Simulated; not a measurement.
# Bi2O9PbNb2, r2SCAN: a self-consistent calculation at fixed positions

Program: an electronic-structure code (development build), plane waves with its own PAW datasets. The cell is disordered. It was generated, and needn't be a real material.

## Input

Lengths are in Å, energies in eV and positions fractional. Keys for the starting density, mixing and convergence are left out.

```yaml
crystal:
  lattice:
    - [5.99908, 0.166052, -0.582966]
    - [0.284303, 5.730474, -0.236525]
    - [0.004268, 0.143554, 6.075347]
  atoms:
    - { symbol: Bi, position: [0.871137, 0.17187, 0.131201] }
    - { symbol: Bi, position: [0.28027, 0.447135, 0.646766] }
    - { symbol: O, position: [0.077482, 0.79705, 0.457442] }
    - { symbol: O, position: [0.429961, 0.841525, 0.528169] }
    - { symbol: Pb, position: [0.19811, 0.934932, 0.834579] }
    - { symbol: O, position: [0.787679, 0.57917, 0.633642] }
    - { symbol: O, position: [0.778545, 0.782857, 0.908607] }
    - { symbol: Nb, position: [0.43406, 0.574004, 0.182194] }
    - { symbol: Nb, position: [0.731542, 0.13539, 0.616104] }
    - { symbol: O, position: [0.409605, 0.033178, 0.205492] }
    - { symbol: O, position: [0.77448, 0.80159, 0.326542] }
    - { symbol: O, position: [0.487702, 0.201717, 0.943178] }
    - { symbol: O, position: [0.023261, 0.755825, 0.135239] }
    - { symbol: O, position: [0.945983, 0.510038, 0.378288] }
kpoints:
  mp_grid: { grid: [3, 3, 3], shift: [0.0, 0.5, 0.0] }
magnetization:
  spin_polarized: false
scf:
  occupations: { method: fermi_dirac, width: 0.0536 }
  lower_state_search: "off"
hamiltonian:
  pseudopotentials: { kind: paw }
  xc: r2scan
basis:
  ecutwfc: 500
```

## Result

- Free energy: -50954.4275 eV per cell, -3639.6020 eV per atom (its zero depends on the PAW datasets)
- Energy extrapolated to zero smearing: -50954.3745 eV per cell
- Valence electrons: 124
- k-points at the start of the run: 14
- Spin: not polarised

Electrons near each atom are the smooth valence density's integral over a sphere (radii in Å: Bi 1.40, O 0.95, Pb 1.40, Nb 1.40). The spheres may overlap, only waves up to 11 Å⁻¹ are summed, and the values aren't ionic charges.

| Atom | Electrons |
|---|---|
| Bi 1 | 12.63 |
| Bi 2 | 12.69 |
| O 3 | 5.40 |
| O 4 | 5.42 |
| Pb 5 | 12.01 |
| O 6 | 5.30 |
| O 7 | 5.35 |
| Nb 8 | 10.69 |
| Nb 9 | 10.74 |
| O 10 | 5.36 |
| O 11 | 5.37 |
| O 12 | 5.51 |
| O 13 | 5.40 |
| O 14 | 5.41 |

Long-wave Fourier components of the smooth valence density, as its integral over the cell times exp(-iG·r), in electrons:

| h k l | d, Å | Re | Im |
|---|---|---|---|
| 0 0 1 | 6.049 | -2.84 | -1.42 |
| 1 0 0 | 5.983 | 2.35 | 1.14 |
| 0 1 0 | 5.723 | 6.78 | 9.44 |
| 1 0 -1 | 4.470 | -9.80 | 2.11 |
| 1 1 0 | 4.310 | 9.58 | 12.0 |
| 0 1 -1 | 4.178 | 6.10 | -8.07 |
| 0 1 1 | 4.137 | 17.3 | -3.71 |
| 1 0 1 | 4.067 | 6.93 | -4.61 |
| 1 -1 0 | 3.981 | -4.44 | -1.40 |
| 1 1 -1 | 3.643 | 11.0 | -1.00 |
| 1 -1 -1 | 3.414 | 2.55 | -7.87 |
| 1 1 1 | 3.392 | 4.64 | -4.16 |
| 1 -1 1 | 3.243 | 13.3 | -4.19 |
| 0 0 2 | 3.025 | -4.07 | -15.8 |

This state isn't known to be the ground state.
